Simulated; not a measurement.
# Be2K2F8Tl, PBEsol: a self-consistent calculation at fixed positions

Program: an electronic-structure code (development build), plane waves with its own PAW datasets. The cell is a known structure type with other elements put in, at an estimated volume. It was generated, and needn't be a real material.

## Input

Lengths are in Å, energies in eV and positions fractional. Keys for the starting density, mixing and convergence are left out.

```yaml
crystal:
  lattice:
    - [5.450954, 0.0, 0.0]
    - [-2.725477, 4.720666, 0.0]
    - [-2.725477, 1.573552, 6.828261]
  atoms:
    - { symbol: Be, position: [0.407, 0.593, 0.221] }
    - { symbol: Be, position: [0.593, 0.407, 0.779] }
    - { symbol: K, position: [0.206, 0.794, 0.618] }
    - { symbol: K, position: [0.794, 0.206, 0.382] }
    - { symbol: F, position: [0.33, 0.67, 0.99] }
    - { symbol: F, position: [0.67, 0.33, 0.01] }
    - { symbol: Tl, position: [0.0, 0.0, 0.0] }
    - { symbol: F, position: [0.277, 0.723, 0.293] }
    - { symbol: F, position: [0.277, 0.261, 0.293] }
    - { symbol: F, position: [0.739, 0.723, 0.293] }
    - { symbol: F, position: [0.723, 0.277, 0.707] }
    - { symbol: F, position: [0.261, 0.277, 0.707] }
    - { symbol: F, position: [0.723, 0.739, 0.707] }
kpoints:
  mp_grid: { grid: [4, 4, 3], shift: [0.0, 0.0, 0.5] }
magnetization:
  spin_polarized: false
scf:
  occupations: { method: fermi_dirac, width: 0.0576 }
  lower_state_search: "off"
hamiltonian:
  pseudopotentials: { kind: paw }
  xc: pbesol
basis:
  ecutwfc: 420
```

## Result

- Free energy: -20925.5264 eV per cell, -1609.6559 eV per atom (its zero depends on the PAW datasets)
- Energy extrapolated to zero smearing: -20925.5070 eV per cell
- Valence electrons: 91
- k-points at the start of the run: 17
- Spin: not polarised

Electrons near each atom are the smooth valence density's integral over a sphere (radii in Å: Be 1.31, K 1.40, F 0.96, Tl 1.40). The spheres may overlap, only waves up to 11 Å⁻¹ are summed, and the values aren't ionic charges.

| Atom | Electrons |
|---|---|
| Be 1 | 5.98 |
| Be 2 | 5.98 |
| K 3 | 7.85 |
| K 4 | 7.85 |
| F 5 | 6.71 |
| F 6 | 6.71 |
| Tl 7 | 10.91 |
| F 8 | 6.73 |
| F 9 | 6.73 |
| F 10 | 6.73 |
| F 11 | 6.73 |
| F 12 | 6.73 |
| F 13 | 6.73 |

Long-wave Fourier components of the smooth valence density, as its integral over the cell times exp(-iG·r), in electrons:

| h k l | d, Å | Re | Im |
|---|---|---|---|
| 0 0 1 | 6.828 | 2.89 | 0.00 |
| 1 0 0 | 4.600 | 0.05 | 0.00 |
| 0 1 0 | 4.600 | 0.05 | 0.00 |
| 1 -1 -1 | 4.600 | 0.05 | 0.00 |
| 0 1 1 | 4.287 | 5.14 | 0.00 |
| 1 0 -1 | 4.287 | 5.14 | 0.00 |
| 1 -1 0 | 4.287 | 5.14 | 0.00 |
| 1 0 1 | 3.471 | -2.75 | 0.00 |
| 0 1 -1 | 3.471 | -2.75 | 0.00 |
| 1 -1 -2 | 3.471 | -2.75 | 0.00 |
| 0 0 2 | 3.414 | -10.9 | 0.00 |
| 0 1 2 | 3.094 | 10.0 | 0.00 |
| 1 0 -2 | 3.094 | 10.0 | 0.00 |
| 1 -1 1 | 3.094 | 10.0 | 0.00 |

This state isn't known to be the ground state.
